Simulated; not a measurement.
# Ba2O6NaOs, PBE: a self-consistent calculation at fixed positions

Program: an electronic-structure code (development build), plane waves with its own PAW datasets. The cell is a slab in vacuum. It was generated, and needn't be a real material.

## Input

Lengths are in Å, energies in eV and positions fractional. Keys for the starting density, mixing and convergence are left out.

```yaml
crystal:
  lattice:
    - [6.254822, 0.0, 0.0]
    - [-2.886268, -9.242664, 0.0]
    - [0.0, 0.0, 14.761987]
  atoms:
    - { symbol: Ba, position: [0.47766, 0.855585, 0.148591] }
    - { symbol: Ba, position: [0.869354, 0.577754, 0.075427] }
    - { symbol: O, position: [0.969396, 0.852354, 0.136024] }
    - { symbol: O, position: [0.313434, 0.061515, 0.064727] }
    - { symbol: O, position: [0.326878, 0.545767, 0.091725] }
    - { symbol: O, position: [0.000886, 0.369802, 0.157119] }
    - { symbol: O, position: [0.448514, 0.356274, 0.160095] }
    - { symbol: O, position: [0.881345, 0.075095, 0.078685] }
    - { symbol: Na, position: [0.693202, 0.228271, 0.107646] }
    - { symbol: Os, position: [0.028423, 0.945997, 0.018925] }
kpoints:
  mp_grid: { grid: [3, 2, 1], shift: [0.5, 0.0, 0.0] }
magnetization:
  spin_polarized: false
scf:
  occupations: { method: fermi_dirac }
  lower_state_search: "off"
hamiltonian:
  pseudopotentials: { kind: paw }
  xc: pbe
basis:
  ecutwfc: 420
```

## Result

- Free energy: -28161.4225 eV per cell, -2816.1422 eV per atom (its zero depends on the PAW datasets)
- Energy extrapolated to zero smearing: -28161.0838 eV per cell
- Valence electrons: 81
- k-points at the start of the run: 4
- Spin: not polarised

Electrons near each atom are the smooth valence density's integral over a sphere (radii in Å: Ba 1.40, O 0.95, Na 1.40, Os 1.40). The spheres may overlap, only waves up to 11 Å⁻¹ are summed, and the values aren't ionic charges.

| Atom | Electrons |
|---|---|
| Ba 1 | 7.29 |
| Ba 2 | 7.34 |
| O 3 | 5.56 |
| O 4 | 5.51 |
| O 5 | 5.27 |
| O 6 | 5.29 |
| O 7 | 5.21 |
| O 8 | 5.49 |
| Na 9 | 8.47 |
| Os 10 | 14.89 |

Long-wave Fourier components of the smooth valence density, as the integral over the cell of the density times exp(-iG·r), in electrons:

| h k l | d, Å | Re | Im |
|---|---|---|---|
| 0 0 1 | 14.762 | 62.4 | -42.3 |
| 0 1 0 | 9.243 | 13.5 | -0.58 |
| 0 1 1 | 7.834 | 10.8 | 0.20 |
| 0 1 -1 | 7.834 | 17.2 | 1.33 |
| 0 0 2 | 7.381 | 22.0 | -56.6 |
| 1 0 0 | 5.971 | 13.8 | 1.97 |
| 1 -1 0 | 5.877 | 5.36 | -7.74 |
| 0 1 2 | 5.768 | 10.1 | 1.04 |
| 0 1 -2 | 5.768 | 18.7 | 6.50 |
| 1 0 1 | 5.535 | 16.3 | 0.59 |
| 1 0 -1 | 5.535 | 12.1 | 2.19 |
| 1 -1 1 | 5.460 | 6.81 | -5.86 |
| 1 -1 -1 | 5.460 | 6.41 | -11.0 |
| 0 0 3 | 4.921 | -10.8 | -40.6 |

This state isn't known to be the ground state.
